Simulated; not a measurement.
# IrF6Rb, r2SCAN: a self-consistent calculation at fixed positions

Program: an electronic-structure code (development build), plane waves with its own PAW datasets. The cell is a known structure type with other elements put in, then strained and with its atoms displaced. It was generated, and needn't be a real material.

## Input

Lengths are in Å, energies in eV and positions fractional. Keys for the starting density, mixing and convergence are left out.

```yaml
crystal:
  lattice:
    - [3.692082, 2.229086, 2.436882]
    - [-3.671784, 2.161343, 2.465545]
    - [-0.048519, -4.393157, 2.453622]
  atoms:
    - { symbol: Ir, position: [0.953557, 0.970833, 0.966117] }
    - { symbol: F, position: [0.2504, 0.339678, 0.948455] }
    - { symbol: F, position: [0.97406, 0.244849, 0.371864] }
    - { symbol: F, position: [0.307186, 0.912601, 0.225439] }
    - { symbol: F, position: [0.719769, 0.650772, 0.08813] }
    - { symbol: F, position: [0.060055, 0.758335, 0.635963] }
    - { symbol: F, position: [0.71804, 0.098768, 0.745552] }
    - { symbol: Rb, position: [0.430889, 0.497981, 0.461698] }
kpoints:
  mp_grid: { grid: [4, 4, 4], shift: [0.0, 0.5, 0.5] }
magnetization:
  spin_polarized: false
scf:
  occupations: { method: fermi_dirac, width: 0.0949 }
  lower_state_search: "off"
hamiltonian:
  pseudopotentials: { kind: paw }
  xc: r2scan
total_charge: 1
basis:
  ecutwfc: 500
```

## Result

- Free energy: -20083.0070 eV per cell, -2510.3759 eV per atom (its zero depends on the PAW datasets)
- Energy extrapolated to zero smearing: -20082.8643 eV per cell
- Valence electrons: 67
- k-points at the start of the run: 32
- Spin: not polarised

Electrons near each atom are the smooth valence density's integral over a sphere (radii in Å: Ir 1.40, F 0.96, Rb 1.40). The spheres may overlap, only waves up to 11 Å⁻¹ are summed, and the values aren't ionic charges.

| Atom | Electrons |
|---|---|
| Ir 1 | 15.88 |
| F 2 | 6.53 |
| F 3 | 6.52 |
| F 4 | 6.57 |
| F 5 | 6.53 |
| F 6 | 6.56 |
| F 7 | 6.75 |
| Rb 8 | 7.50 |

Long-wave Fourier components of the smooth valence density, as its integral over the cell times exp(-iG·r), in electrons:

| h k l | d, Å | Re | Im |
|---|---|---|---|
| 0 0 1 | 4.909 | 10.2 | 0.06 |
| 1 0 0 | 4.844 | 14.2 | -0.26 |
| 0 1 0 | 4.834 | 10.3 | 1.65 |
| 1 0 -1 | 3.802 | 11.6 | -0.47 |
| 0 1 -1 | 3.742 | 9.00 | -2.05 |
| 1 -1 0 | 3.681 | 14.7 | 4.62 |
| 1 1 0 | 3.211 | 11.2 | 4.62 |
| 0 1 1 | 3.208 | 10.1 | 5.74 |
| 1 0 1 | 3.177 | 0.29 | 8.08 |
| 1 1 -1 | 3.006 | 16.1 | -2.05 |
| 1 -1 -1 | 2.972 | 16.0 | -0.32 |
| 1 -1 1 | 2.919 | 13.8 | -1.22 |
| 0 0 2 | 2.454 | 5.52 | 1.63 |
| 1 1 1 | 2.452 | -23.0 | 4.38 |

This state isn't known to be the ground state.
